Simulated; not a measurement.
# Tl16Pd8Sr8, a composed functional: a self-consistent calculation at fixed positions

Program: an electronic-structure code (development build), plane waves with its own PAW datasets. The cell is strained, with displaced atoms. It was generated, and needn't be a real material.

## Input

Lengths are in Å, energies in eV and positions fractional. Keys for the starting density, mixing and convergence are left out.

```yaml
crystal:
  lattice:
    - [6.505275, 5.375622, -0.029489]
    - [4.417593, -10.850178, 0.030564]
    - [4.369909, 0.003148, -7.891518]
  atoms:
    - { symbol: Tl, position: [0.373932, 0.536794, 0.425628] }
    - { symbol: Tl, position: [0.334695, 0.018545, 0.45881] }
    - { symbol: Tl, position: [0.843995, 0.286839, 0.430619] }
    - { symbol: Tl, position: [0.833284, 0.792479, 0.468843] }
    - { symbol: Tl, position: [0.462164, 0.883399, 0.942623] }
    - { symbol: Tl, position: [0.488196, 0.382668, 0.943036] }
    - { symbol: Tl, position: [0.941455, 0.125674, 0.951698] }
    - { symbol: Tl, position: [0.939194, 0.622635, 0.934423] }
    - { symbol: Tl, position: [0.176589, 0.233123, 0.542375] }
    - { symbol: Tl, position: [0.138417, 0.717161, 0.560668] }
    - { symbol: Tl, position: [0.641412, 0.971896, 0.553247] }
    - { symbol: Tl, position: [0.672068, 0.474503, 0.568086] }
    - { symbol: Tl, position: [0.044176, 0.371876, 0.026957] }
    - { symbol: Tl, position: [0.046622, 0.880885, 0.048433] }
    - { symbol: Tl, position: [0.540989, 0.640023, 0.038197] }
    - { symbol: Tl, position: [0.548783, 0.139579, 0.051758] }
    - { symbol: Pd, position: [0.247246, 0.363113, 0.738434] }
    - { symbol: Pd, position: [0.25507, 0.856085, 0.718988] }
    - { symbol: Pd, position: [0.755644, 0.083422, 0.743248] }
    - { symbol: Pd, position: [0.750746, 0.591494, 0.760244] }
    - { symbol: Pd, position: [0.216068, 0.384117, 0.288621] }
    - { symbol: Pd, position: [0.243548, 0.907226, 0.255034] }
    - { symbol: Pd, position: [0.715268, 0.152237, 0.23105] }
    - { symbol: Pd, position: [0.737444, 0.647143, 0.237158] }
    - { symbol: Sr, position: [0.08495, 0.118774, 0.231805] }
    - { symbol: Sr, position: [0.089734, 0.608924, 0.25987] }
    - { symbol: Sr, position: [0.609729, 0.859548, 0.23827] }
    - { symbol: Sr, position: [0.57571, 0.343727, 0.267627] }
    - { symbol: Sr, position: [0.41511, 0.654815, 0.73688] }
    - { symbol: Sr, position: [0.429136, 0.124324, 0.732925] }
    - { symbol: Sr, position: [0.897986, 0.375563, 0.768193] }
    - { symbol: Sr, position: [0.920754, 0.885054, 0.737515] }
kpoints:
  mp_grid: { grid: [3, 2, 3], shift: [0.0, 0.0, 0.5] }
magnetization:
  spin_polarized: false
scf:
  occupations: { method: fermi_dirac }
  lower_state_search: "off"
hamiltonian:
  pseudopotentials: { kind: paw }
  xc: { exchange: { pbe: 0.31, rpbe: 0.69 }, correlation: pbe }
basis:
  ecutwfc: 420
```

## Result

- Free energy: -267492.4278 eV per cell, -8359.1384 eV per atom (its zero depends on the PAW datasets)
- Energy extrapolated to zero smearing: -267492.1799 eV per cell
- Valence electrons: 432
- k-points at the start of the run: 10
- Spin: not polarised

Electrons near each atom are the smooth valence density's integral over a sphere (radii in Å: Tl 1.40, Pd 1.40, Sr 1.40). The spheres may overlap, only waves up to 11 Å⁻¹ are summed, and the values aren't ionic charges.

| Atom | Electrons |
|---|---|
| Tl 1 | 11.48 |
| Tl 2 | 11.59 |
| Tl 3 | 11.44 |
| Tl 4 | 11.42 |
| Tl 5 | 11.47 |
| Tl 6 | 11.48 |
| Tl 7 | 11.48 |
| Tl 8 | 11.47 |
| Tl 9 | 11.53 |
| Tl 10 | 11.50 |
| Tl 11 | 11.51 |
| Tl 12 | 11.45 |
| Tl 13 | 11.47 |
| Tl 14 | 11.39 |
| Tl 15 | 11.44 |
| Tl 16 | 11.52 |
| Pd 17 | 17.43 |
| Pd 18 | 17.59 |
| Pd 19 | 17.44 |
| Pd 20 | 17.63 |
| Pd 21 | 17.47 |
| Pd 22 | 17.36 |
| Pd 23 | 17.52 |
| Pd 24 | 17.38 |
| Sr 25 | 8.08 |
| Sr 26 | 8.07 |
| Sr 27 | 8.11 |
| Sr 28 | 8.15 |
| Sr 29 | 8.11 |
| Sr 30 | 8.14 |
| Sr 31 | 8.17 |
| Sr 32 | 8.17 |

Long-wave Fourier components of the smooth valence density, as its integral over the cell times exp(-iG·r), in electrons:

| h k l | d, Å | Re | Im |
|---|---|---|---|
| 0 1 0 | 10.547 | 2.85 | -0.74 |
| 0 0 1 | 7.884 | -5.30 | 5.31 |
| 0 1 1 | 7.645 | -7.78 | -3.99 |
| 1 -1 0 | 7.486 | -3.66 | -2.55 |
| 1 0 1 | 7.188 | -2.19 | 18.0 |
| 1 0 0 | 7.155 | -3.72 | 7.71 |
| 1 -1 1 | 6.246 | -0.47 | -0.94 |
| 1 1 1 | 5.674 | 5.00 | -4.78 |
| 0 1 -1 | 5.501 | 7.09 | -0.04 |
| 1 -2 0 | 5.412 | -115 | -8.69 |
| 0 2 0 | 5.273 | 2.63 | 6.54 |
| 0 2 1 | 5.262 | -6.51 | -1.26 |
| 1 1 0 | 5.051 | -4.51 | -4.74 |
| 1 -1 -1 | 4.866 | -2.24 | 2.39 |

This state isn't known to be the ground state.
